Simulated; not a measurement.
# CuSmO2, PBE with spin-orbit coupling: a self-consistent calculation at fixed positions

Program: an electronic-structure code (development build), plane waves with its own PAW datasets. The cell is strained, with displaced atoms. It was generated, and needn't be a real material.

## Input

Lengths are in Å, energies in eV and positions fractional. Keys for the starting density, mixing and convergence are left out.

```yaml
crystal:
  lattice:
    - [1.817677, 3.068022, 0.017319]
    - [-1.828037, 3.074004, -0.06425]
    - [0.130339, -2.089491, 5.670563]
  atoms:
    - { symbol: Cu, position: [0.998225, 0.002336, 0.001544], spin: 1, spin_axis: [0.02156, -0.34567, 0.93811] }
    - { symbol: Sm, position: [0.520167, 0.496573, 0.503205], spin: 5, spin_axis: [0.02156, -0.34567, 0.93811] }
    - { symbol: O, position: [0.110254, 0.109756, 0.319396] }
    - { symbol: O, position: [0.879698, 0.888729, 0.674475] }
kpoints:
  mp_grid: { grid: [6, 6, 3], shift: [0.0, 0.5, 0.5] }
magnetization:
  noncollinear: true
  spin_orbit: true
scf:
  occupations: { method: fermi_dirac, width: 0.1235 }
hamiltonian:
  pseudopotentials: { kind: paw_fr }
  xc: pbe
basis:
  ecutwfc: 420
```

## Result

- Free energy: -16016.9642 eV per cell, -4004.2410 eV per atom (its zero depends on the PAW datasets)
- Energy extrapolated to zero smearing: -16016.8574 eV per cell
- Valence electrons: 47
- k-points at the start of the run: 108
- Spin: spinor wavefunctions
- Total spin moment of the cell: about (0.6, 4.4, 2.1) μB

Electrons near each atom are the smooth valence density's integral over a sphere (radii in Å: Cu 1.40, Sm 1.40, O 0.95). The spheres may overlap, only waves up to 11 Å⁻¹ are summed, and the values aren't ionic charges. The spin moments are the program's own, under a smooth weight round each atom that overlaps its neighbours', so an atom can show some of a neighbour's spin and they needn't add up to the total.

| Atom | Electrons | Spin moment (x, y, z), μB |
|---|---|---|
| Cu 1 | 19.01 | -0.01, -0.05, -0.02 |
| Sm 2 | 13.86 | 0.61, 4.31, 2.05 |
| O 3 | 5.73 | 0.01, 0.04, 0.02 |
| O 4 | 5.74 | 0.01, 0.07, 0.03 |

Long-wave Fourier components of the smooth valence density, as its integral over the cell times exp(-iG·r), in electrons:

| h k l | d, Å | Re | Im |
|---|---|---|---|
| 0 0 1 | 5.650 | -0.52 | -0.01 |
| 1 0 0 | 3.094 | 12.7 | 1.52 |
| 0 1 0 | 3.059 | 12.8 | -0.37 |
| 1 1 -1 | 3.030 | 13.3 | 0.96 |
| 0 1 -1 | 2.987 | 25.3 | 0.26 |
| 1 0 -1 | 2.907 | 25.0 | -0.56 |
| 1 1 0 | 2.873 | 23.8 | -0.87 |
| 0 0 2 | 2.825 | 17.1 | -0.82 |
| 1 0 1 | 2.555 | 13.3 | -1.43 |
| 1 1 -2 | 2.504 | 13.5 | -0.24 |
| 0 1 1 | 2.467 | 13.1 | -0.48 |
| 0 1 -2 | 2.357 | -1.11 | -0.11 |
| 1 0 -2 | 2.265 | -0.79 | 0.96 |
| 1 1 1 | 2.259 | -0.51 | 0.24 |

This state isn't known to be the ground state. An open f shell has many self-consistent states, and a run often ends in a higher one.
